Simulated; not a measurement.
# Ba2AuGa6Mg, a composed functional: a self-consistent calculation at fixed positions

Program: an electronic-structure code (development build), plane waves with its own PAW datasets. The cell is a known structure type with other elements put in, at an estimated volume. It was generated, and needn't be a real material.

## Input

Lengths are in Å, energies in eV and positions fractional. Keys for the starting density, mixing and convergence are left out.

```yaml
crystal:
  lattice:
    - [0.0, 4.515991, 4.515991]
    - [4.515991, 0.0, 4.515991]
    - [4.515991, 4.515991, 0.0]
  atoms:
    - { symbol: Ba, position: [0.25, 0.25, 0.25] }
    - { symbol: Ba, position: [0.75, 0.75, 0.75] }
    - { symbol: Au, position: [0.0, 0.0, 0.0] }
    - { symbol: Ga, position: [0.7575, 0.2425, 0.2425] }
    - { symbol: Ga, position: [0.2425, 0.7575, 0.2425] }
    - { symbol: Ga, position: [0.2425, 0.7575, 0.7575] }
    - { symbol: Ga, position: [0.7575, 0.2425, 0.7575] }
    - { symbol: Ga, position: [0.2425, 0.2425, 0.7575] }
    - { symbol: Ga, position: [0.7575, 0.7575, 0.2425] }
    - { symbol: Mg, position: [0.5, 0.5, 0.5] }
kpoints:
  mp_grid: { grid: [4, 4, 4], shift: [0.0, 0.0, 0.0] }
magnetization:
  spin_polarized: false
scf:
  occupations: { method: fermi_dirac }
  lower_state_search: "off"
hamiltonian:
  pseudopotentials: { kind: paw }
  xc:
    exchange: { pbe: { weight: 1.0, kappa: 0.888, mu: 0.2157 } }
    correlation: lyp
basis:
  ecutwfc: 420
```

## Result

- Free energy: -49626.5982 eV per cell, -4962.6598 eV per atom (its zero depends on the PAW datasets)
- Energy extrapolated to zero smearing: -49626.5288 eV per cell
- Valence electrons: 127
- k-points at the start of the run: 8
- Spin: not polarised

Electrons near each atom are the smooth valence density's integral over a sphere (radii in Å: Ba 1.40, Au 1.40, Ga 1.40, Mg 1.40). The spheres may overlap, only waves up to 11 Å⁻¹ are summed, and the values aren't ionic charges.

| Atom | Electrons |
|---|---|
| Ba 1 | 7.62 |
| Ba 2 | 7.62 |
| Au 3 | 19.11 |
| Ga 4 | 12.56 |
| Ga 5 | 12.56 |
| Ga 6 | 12.56 |
| Ga 7 | 12.56 |
| Ga 8 | 12.56 |
| Ga 9 | 12.56 |
| Mg 10 | 9.82 |

Long-wave Fourier components of the smooth valence density, as its integral over the cell times exp(-iG·r), in electrons:

| h k l | d, Å | Re | Im |
|---|---|---|---|
| 0 0 1 | 5.215 | 10.3 | 0.00 |
| 0 1 0 | 5.215 | 10.3 | 0.00 |
| 1 0 0 | 5.215 | 10.3 | 0.00 |
| 1 1 1 | 5.215 | 10.3 | 0.00 |
| 0 1 1 | 4.516 | 33.3 | 0.00 |
| 1 0 1 | 4.516 | 33.3 | 0.00 |
| 1 1 0 | 4.516 | 33.3 | 0.00 |
| 0 1 -1 | 3.193 | 8.62 | 0.00 |
| 1 0 -1 | 3.193 | 8.62 | 0.00 |
| 1 1 2 | 3.193 | 8.62 | 0.00 |
| 1 -1 0 | 3.193 | 8.62 | 0.00 |
| 1 2 1 | 3.193 | 8.62 | 0.00 |
| 2 1 1 | 3.193 | 8.62 | 0.00 |
| 0 1 2 | 2.723 | 3.16 | 0.00 |

This state isn't known to be the ground state.
